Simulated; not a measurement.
# Pd4F8, r2SCAN: a self-consistent calculation at fixed positions

Program: an electronic-structure code (development build), plane waves with its own PAW datasets. The cell is strained, with displaced atoms. It was generated, and needn't be a real material.

## Input

Lengths are in Å, energies in eV and positions fractional. Keys for the starting density, mixing and convergence are left out.

```yaml
crystal:
  lattice:
    - [5.260375, -0.078463, -0.228244]
    - [-0.078463, 5.4081, -0.045565]
    - [-0.228244, -0.045565, 5.484453]
  atoms:
    - { symbol: Pd, position: [0.014951, 0.97147, 0.018774] }
    - { symbol: Pd, position: [0.49737, 0.988367, 0.493808] }
    - { symbol: Pd, position: [0.470755, 0.500391, 0.030465] }
    - { symbol: Pd, position: [0.019182, 0.522455, 0.47005] }
    - { symbol: F, position: [0.315925, 0.331385, 0.33316] }
    - { symbol: F, position: [0.133602, 0.687535, 0.875004] }
    - { symbol: F, position: [0.833974, 0.16187, 0.637415] }
    - { symbol: F, position: [0.703942, 0.840334, 0.155654] }
    - { symbol: F, position: [0.657113, 0.636013, 0.678338] }
    - { symbol: F, position: [0.831357, 0.351812, 0.163126] }
    - { symbol: F, position: [0.16556, 0.845267, 0.358198] }
    - { symbol: F, position: [0.348942, 0.111088, 0.843468] }
kpoints:
  mp_grid: { grid: [4, 4, 4], shift: [0.0, 0.5, 0.5] }
magnetization:
  spin_polarized: false
scf:
  occupations: { method: gaussian, width: 0.0832 }
  lower_state_search: "off"
hamiltonian:
  pseudopotentials: { kind: paw }
  xc: r2scan
basis:
  ecutwfc: 500
```

## Result

- Free energy: -34410.7930 eV per cell, -2867.5661 eV per atom (its zero depends on the PAW datasets)
- Energy extrapolated to zero smearing: -34410.7788 eV per cell
- Valence electrons: 128
- k-points at the start of the run: 32
- Spin: not polarised

Electrons near each atom are the smooth valence density's integral over a sphere (radii in Å: Pd 1.40, F 0.96). The spheres may overlap, only waves up to 11 Å⁻¹ are summed, and the values aren't ionic charges.

| Atom | Electrons |
|---|---|
| Pd 1 | 17.30 |
| Pd 2 | 17.02 |
| Pd 3 | 16.88 |
| Pd 4 | 17.02 |
| F 5 | 6.69 |
| F 6 | 6.74 |
| F 7 | 6.65 |
| F 8 | 6.70 |
| F 9 | 6.63 |
| F 10 | 6.68 |
| F 11 | 6.77 |
| F 12 | 6.65 |

Long-wave Fourier components of the smooth valence density, as the integral over the cell of the density times exp(-iG·r), in electrons:

| h k l | d, Å | Re | Im |
|---|---|---|---|
| 0 0 1 | 5.469 | 0.71 | -8.93 |
| 0 1 0 | 5.406 | 1.54 | 7.15 |
| 1 0 0 | 5.245 | 2.21 | -4.90 |
| 1 0 -1 | 3.958 | 2.56 | 1.81 |
| 0 1 -1 | 3.881 | 0.31 | -1.83 |
| 1 -1 0 | 3.823 | -1.34 | -5.18 |
| 0 1 1 | 3.809 | -1.30 | 6.87 |
| 1 1 0 | 3.708 | 0.36 | 4.52 |
| 1 0 1 | 3.634 | -0.88 | -4.42 |
| 1 -1 -1 | 3.208 | 38.4 | -1.41 |
| 1 1 -1 | 3.179 | 34.9 | 2.24 |
| 1 -1 1 | 3.064 | 41.7 | -6.26 |
| 1 1 1 | 2.970 | 40.7 | 2.52 |
| 0 0 2 | 2.734 | 26.9 | -0.84 |

This state isn't known to be the ground state.
